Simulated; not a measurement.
# O2Tb, a composed functional: a self-consistent calculation at fixed positions

Program: an electronic-structure code (development build), plane waves with its own PAW datasets. The cell is strained, with displaced atoms. It was generated, and needn't be a real material.

## Input

Lengths are in Å, energies in eV and positions fractional. Keys for the starting density, mixing and convergence are left out.

```yaml
crystal:
  lattice:
    - [-0.024241, 2.584583, 2.619058]
    - [2.570128, -0.088255, 2.683071]
    - [2.559114, 2.637582, -0.077241]
  atoms:
    - { symbol: O, position: [0.258692, 0.257771, 0.26142], spin: 0.0 }
    - { symbol: O, position: [0.771224, 0.715287, 0.737866], spin: 0.0 }
    - { symbol: Tb, position: [0.979492, 0.008892, 0.99991], spin: 6.0 }
kpoints:
  mp_grid: { grid: [4, 4, 4], shift: [0, 0, 0] }
magnetization:
  spin_polarized: true
scf:
  occupations: { method: fermi_dirac, width: 0.0208 }
hamiltonian:
  pseudopotentials: { kind: paw }
  xc:
    exchange: pbe
    correlation: pbe
    exx: { coeff: 0.202, omega: 0.196 }
basis:
  ecutwfc: 420
```

## Result

The hybrid ran on the mesh above. Its free energy and density were then corrected to a 6×6×6 mesh, by adding the change that a PBE run showed between the two meshes.

- Free energy: -11083.2755 eV per cell, -3694.4252 eV per atom (its zero depends on the PAW datasets)
- Valence electrons: 31
- k-points at the start of the run: 36
- Spin: collinear
- Total spin moment of the cell: about 7.0 μB

Electrons near each atom are the smooth valence density's integral over a sphere (radii in Å: O 0.95, Tb 1.40). The spheres may overlap, only waves up to 11 Å⁻¹ are summed, and the values aren't ionic charges. The spin moments are the program's own, from other spheres that don't overlap.

| Atom | Electrons | Spin moment, μB |
|---|---|---|
| O 1 | 5.75 | 0.20 |
| O 2 | 5.75 | 0.20 |
| Tb 3 | 16.74 | 6.51 |

Long-wave Fourier components of the smooth valence density, as its integral over the cell times exp(-iG·r), in electrons:

| h k l | d, Å | Re | Im |
|---|---|---|---|
| 0 1 0 | 3.108 | 10.4 | -0.74 |
| 0 0 1 | 3.090 | 10.9 | 0.00 |
| 1 0 0 | 3.013 | 11.6 | 1.41 |
| 1 1 1 | 2.976 | 12.7 | 0.81 |
| 1 1 0 | 2.687 | 1.84 | 0.83 |
| 1 0 1 | 2.652 | 1.76 | 2.10 |
| 0 1 1 | 2.576 | 1.93 | -1.25 |
| 0 1 -1 | 1.940 | 12.9 | 0.09 |
| 1 0 -1 | 1.865 | 12.1 | 0.32 |
| 1 -1 0 | 1.861 | 11.8 | 0.25 |
| 1 2 1 | 1.855 | 11.8 | 0.52 |
| 2 1 1 | 1.839 | 11.7 | 0.77 |
| 1 1 2 | 1.836 | 11.7 | 0.46 |
| 1 1 -1 | 1.636 | 5.20 | 0.39 |

This state isn't known to be the ground state. An open f shell has many self-consistent states, and a run often ends in a higher one.
